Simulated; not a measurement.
# NaCl, r2SCAN: a self-consistent calculation at fixed positions

Program: an electronic-structure code (development build), plane waves with its own PAW datasets. The cell matches entry 9006382 of the Crystallography Open Database, at 0.991 times its volume per atom.

## Input

Lengths are in Å, energies in eV and positions fractional. Keys for the starting density, mixing and convergence are left out.

```yaml
crystal:
  lattice:
    - [0.0, 2.8629357, 2.8629357]
    - [2.8629357, 0.0, 2.8629357]
    - [2.8629357, 2.8629357, 0.0]
  atoms:
    - { symbol: Na, position: [0.0, 0.0, 0.0] }
    - { symbol: Cl, position: [0.5, 0.5, 0.5] }
kpoints:
  mp_grid: { grid: [5, 5, 5], shift: [0.0, 0.0, 0.0] }
magnetization:
  spin_polarized: false
scf:
  occupations: { method: cold, width: 0.0464 }
  lower_state_search: "off"
hamiltonian:
  pseudopotentials: { kind: paw }
  xc: r2scan
basis:
  ecutwfc: 500
```

## Result

- Free energy: -2576.3135 eV per cell, -1288.1568 eV per atom (its zero depends on the PAW datasets)
- Energy extrapolated to zero smearing: -2576.3135 eV per cell
- Valence electrons: 16
- k-points at the start of the run: 10
- Spin: not polarised

Electrons near each atom are the smooth valence density's integral over a sphere (radii in Å: Na 1.40, Cl 1.28). The spheres may overlap, only waves up to 11 Å⁻¹ are summed, and the values aren't ionic charges.

| Atom | Electrons |
|---|---|
| Na 1 | 8.21 |
| Cl 2 | 6.25 |

Long-wave Fourier components of the smooth valence density, as its integral over the cell times exp(-iG·r), in electrons:

| h k l | d, Å | Re | Im |
|---|---|---|---|
| 0 0 1 | 3.306 | 2.85 | 0.00 |
| 0 1 0 | 3.306 | 2.85 | 0.00 |
| 1 0 0 | 3.306 | 2.85 | 0.00 |
| 1 1 1 | 3.306 | 2.85 | 0.00 |
| 0 1 1 | 2.863 | 9.83 | 0.00 |
| 1 0 1 | 2.863 | 9.83 | 0.00 |
| 1 1 0 | 2.863 | 9.83 | 0.00 |
| 0 1 -1 | 2.024 | 6.81 | 0.00 |
| 1 0 -1 | 2.024 | 6.81 | 0.00 |
| 1 1 2 | 2.024 | 6.81 | 0.00 |
| 1 2 1 | 2.024 | 6.81 | 0.00 |
| 1 -1 0 | 2.024 | 6.81 | 0.00 |
| 2 1 1 | 2.024 | 6.81 | 0.00 |
| 0 1 2 | 1.726 | 4.03 | 0.00 |

This state isn't known to be the ground state.
